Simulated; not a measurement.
# GdH2, PBE: a self-consistent calculation at fixed positions

Program: an electronic-structure code (development build), plane waves with its own PAW datasets. The cell is a known structure type with other elements put in, then strained and with its atoms displaced. It was generated, and needn't be a real material.

## Input

Lengths are in Å, energies in eV and positions fractional. Keys for the starting density, mixing and convergence are left out.

```yaml
crystal:
  lattice:
    - [-0.012194, 2.64259, 2.600728]
    - [2.590839, -0.008837, 2.597371]
    - [2.623378, 2.671772, -0.041376]
  atoms:
    - { symbol: Gd, position: [0.009182, 0.0536, 0.961228] }
    - { symbol: H, position: [0.237968, 0.263216, 0.275498] }
    - { symbol: H, position: [0.726059, 0.766694, 0.765072] }
kpoints:
  mp_grid: { grid: [6, 6, 6], shift: [0.0, 0.5, 0.0] }
magnetization:
  spin_polarized: true
scf:
  occupations: { method: methfessel_paxton, width: 0.0484 }
hamiltonian:
  pseudopotentials: { kind: paw }
  xc: pbe
basis:
  ecutwfc: 420
```

## Result

- Free energy: -9365.8306 eV per cell, -3121.9435 eV per atom (its zero depends on the PAW datasets)
- Energy extrapolated to zero smearing: -9365.8306 eV per cell
- Valence electrons: 20
- k-points at the start of the run: 108
- Spin: collinear
- Total spin moment of the cell: about 7.0 μB

Electrons near each atom are the smooth valence density's integral over a sphere (radii in Å: Gd 1.40, H 0.66). The spheres may overlap, only waves up to 11 Å⁻¹ are summed, and the values aren't ionic charges. The spin moments are the program's own, from other spheres that don't overlap.

| Atom | Electrons | Spin moment, μB |
|---|---|---|
| Gd 1 | 15.74 | 6.69 |
| H 2 | 0.69 | -0.01 |
| H 3 | 0.70 | -0.01 |

Long-wave Fourier components of the smooth valence density, as the integral over the cell of the density times exp(-iG·r), in electrons:

| h k l | d, Å | Re | Im |
|---|---|---|---|
| 0 0 1 | 3.078 | 10.2 | 2.55 |
| 1 0 0 | 3.033 | 10.4 | -0.60 |
| 0 1 0 | 3.027 | 9.88 | -3.45 |
| 1 1 1 | 3.014 | 10.4 | -1.57 |
| 1 0 1 | 2.661 | 7.81 | 1.76 |
| 1 1 0 | 2.619 | 7.13 | -3.58 |
| 0 1 1 | 2.613 | 7.81 | -0.55 |
| 0 1 -1 | 1.880 | 5.83 | -3.20 |
| 1 1 2 | 1.871 | 6.69 | 0.33 |
| 1 0 -1 | 1.866 | 6.42 | -1.52 |
| 1 -1 0 | 1.857 | 6.41 | 1.77 |
| 2 1 1 | 1.854 | 6.50 | -1.19 |
| 1 2 1 | 1.834 | 5.82 | -2.82 |
| 1 0 2 | 1.612 | 3.99 | 1.78 |

This state isn't known to be the ground state.
